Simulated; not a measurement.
# Co4Cr2Ga2, r2SCAN: a self-consistent calculation at fixed positions

Program: an electronic-structure code (development build), plane waves with its own PAW datasets. The cell is strained, with displaced atoms. It was generated, and needn't be a real material.

## Input

Lengths are in Å, energies in eV and positions fractional. Keys for the starting density, mixing and convergence are left out.

```yaml
crystal:
  lattice:
    - [-2.812509, -0.055162, 2.990766]
    - [2.705743, 0.087769, 2.884]
    - [0.142931, 6.075614, 0.032607]
  atoms:
    - { symbol: Co, position: [0.942011, 0.515131, 0.244647] }
    - { symbol: Co, position: [0.504296, 0.946413, 0.796744] }
    - { symbol: Co, position: [0.103646, 0.448333, 0.747231] }
    - { symbol: Co, position: [0.503779, 0.998836, 0.225054] }
    - { symbol: Cr, position: [0.964186, 0.034242, 0.986779] }
    - { symbol: Cr, position: [0.480796, 0.483899, 0.47211] }
    - { symbol: Ga, position: [0.881674, 0.009107, 0.524607] }
    - { symbol: Ga, position: [0.431636, 0.476472, 0.033869] }
kpoints:
  mp_grid: { grid: [5, 5, 3], shift: [0.0, 0.0, 0.0] }
magnetization:
  spin_polarized: false
scf:
  occupations: { method: fermi_dirac, width: 0.0332 }
  lower_state_search: "off"
hamiltonian:
  pseudopotentials: { kind: paw }
  xc: r2scan
basis:
  ecutwfc: 500
```

## Result

- Free energy: -34868.1349 eV per cell, -4358.5169 eV per atom (its zero depends on the PAW datasets)
- Energy extrapolated to zero smearing: -34868.1150 eV per cell
- Valence electrons: 122
- k-points at the start of the run: 38
- Spin: not polarised

Electrons near each atom are the smooth valence density's integral over a sphere (radii in Å: Co 1.39, Cr 1.40, Ga 1.40). The spheres may overlap, only waves up to 11 Å⁻¹ are summed, and the values aren't ionic charges.

| Atom | Electrons |
|---|---|
| Co 1 | 16.98 |
| Co 2 | 17.05 |
| Co 3 | 17.12 |
| Co 4 | 17.20 |
| Cr 5 | 13.71 |
| Cr 6 | 13.55 |
| Ga 7 | 12.49 |
| Ga 8 | 12.95 |

Long-wave Fourier components of the smooth valence density, as the integral over the cell of the density times exp(-iG·r), in electrons:

| h k l | d, Å | Re | Im |
|---|---|---|---|
| 0 0 1 | 6.069 | 7.28 | -2.28 |
| 1 0 0 | 4.096 | -5.94 | 1.03 |
| 0 1 0 | 3.944 | -0.10 | -3.97 |
| 1 0 -1 | 3.441 | -12.4 | -10.7 |
| 0 1 1 | 3.376 | 7.48 | 5.02 |
| 1 0 1 | 3.352 | 8.84 | -2.46 |
| 0 1 -1 | 3.243 | 4.92 | -6.00 |
| 0 0 2 | 3.035 | -12.8 | 0.10 |
| 1 1 0 | 2.936 | -15.6 | 9.88 |
| 1 -1 0 | 2.755 | -9.81 | 21.9 |
| 1 1 1 | 2.656 | -7.35 | -3.87 |
| 1 1 -1 | 2.630 | -1.70 | -3.55 |
| 1 -1 -1 | 2.557 | 15.2 | -2.71 |
| 1 0 -2 | 2.472 | -0.44 | 9.34 |

This state isn't known to be the ground state. Spin polarisation was switched off, and a magnetic state may lie much lower.
